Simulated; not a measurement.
# Bi2Na6, r2SCAN: a self-consistent calculation at fixed positions

Program: an electronic-structure code (development build), plane waves with its own PAW datasets. The cell matches entry 1010291 of the Crystallography Open Database, at 0.998 times its volume per atom.

## Input

Lengths are in Å, energies in eV and positions fractional. Keys for the starting density, mixing and convergence are left out.

```yaml
crystal:
  lattice:
    - [5.444313, 0.0, 0.0]
    - [-2.722157, 4.714917, 0.0]
    - [0.0, 0.0, 9.648466]
  atoms:
    - { symbol: Bi, position: [0.3333, 0.6667, 0.25] }
    - { symbol: Bi, position: [0.6666, 0.3333, 0.75] }
    - { symbol: Na, position: [0.0, 0.0, 0.25] }
    - { symbol: Na, position: [0.0, 0.0, 0.75] }
    - { symbol: Na, position: [0.3333, 0.6667, 0.583] }
    - { symbol: Na, position: [0.6666, 0.3333, 0.083] }
    - { symbol: Na, position: [0.3333, 0.6667, 0.917] }
    - { symbol: Na, position: [0.6667, 0.3334, 0.417] }
kpoints:
  mp_grid: { grid: [4, 4, 2], shift: [0.0, 0.0, 0.0] }
magnetization:
  spin_polarized: false
scf:
  occupations: { method: cold, width: 0.0669 }
  lower_state_search: "off"
hamiltonian:
  pseudopotentials: { kind: paw }
  xc: r2scan
basis:
  ecutwfc: 500
```

## Result

- Free energy: -33757.8277 eV per cell, -4219.7285 eV per atom (its zero depends on the PAW datasets)
- Energy extrapolated to zero smearing: -33757.8277 eV per cell
- Valence electrons: 84
- k-points at the start of the run: 20
- Spin: not polarised

Electrons near each atom are the smooth valence density's integral over a sphere (radii in Å: Bi 1.40, Na 1.40). The spheres may overlap, only waves up to 11 Å⁻¹ are summed, and the values aren't ionic charges.

| Atom | Electrons |
|---|---|
| Bi 1 | 12.96 |
| Bi 2 | 12.96 |
| Na 3 | 8.27 |
| Na 4 | 8.27 |
| Na 5 | 8.22 |
| Na 6 | 8.22 |
| Na 7 | 8.22 |
| Na 8 | 8.22 |

Long-wave Fourier components of the smooth valence density, as its integral over the cell times exp(-iG·r), in electrons:

| h k l | d, Å | Re | Im |
|---|---|---|---|
| 0 0 2 | 4.824 | -23.3 | 0.00 |
| 0 1 0 | 4.715 | -11.6 | 0.00 |
| 1 -1 0 | 4.715 | -11.6 | -0.01 |
| 1 0 0 | 4.715 | -11.6 | -0.01 |
| 0 1 1 | 4.236 | 5.82 | 0.00 |
| 0 1 -1 | 4.236 | -5.82 | 0.00 |
| 1 -1 1 | 4.236 | 5.82 | 0.00 |
| 1 -1 -1 | 4.236 | -5.82 | 0.00 |
| 1 0 1 | 4.236 | -5.82 | -0.01 |
| 1 0 -1 | 4.236 | 5.81 | 0.00 |
| 0 1 2 | 3.372 | -12.0 | 0.00 |
| 0 1 -2 | 3.372 | -12.0 | 0.00 |
| 1 -1 2 | 3.372 | -12.0 | 0.00 |
| 1 -1 -2 | 3.372 | -12.0 | 0.00 |

This state isn't known to be the ground state.
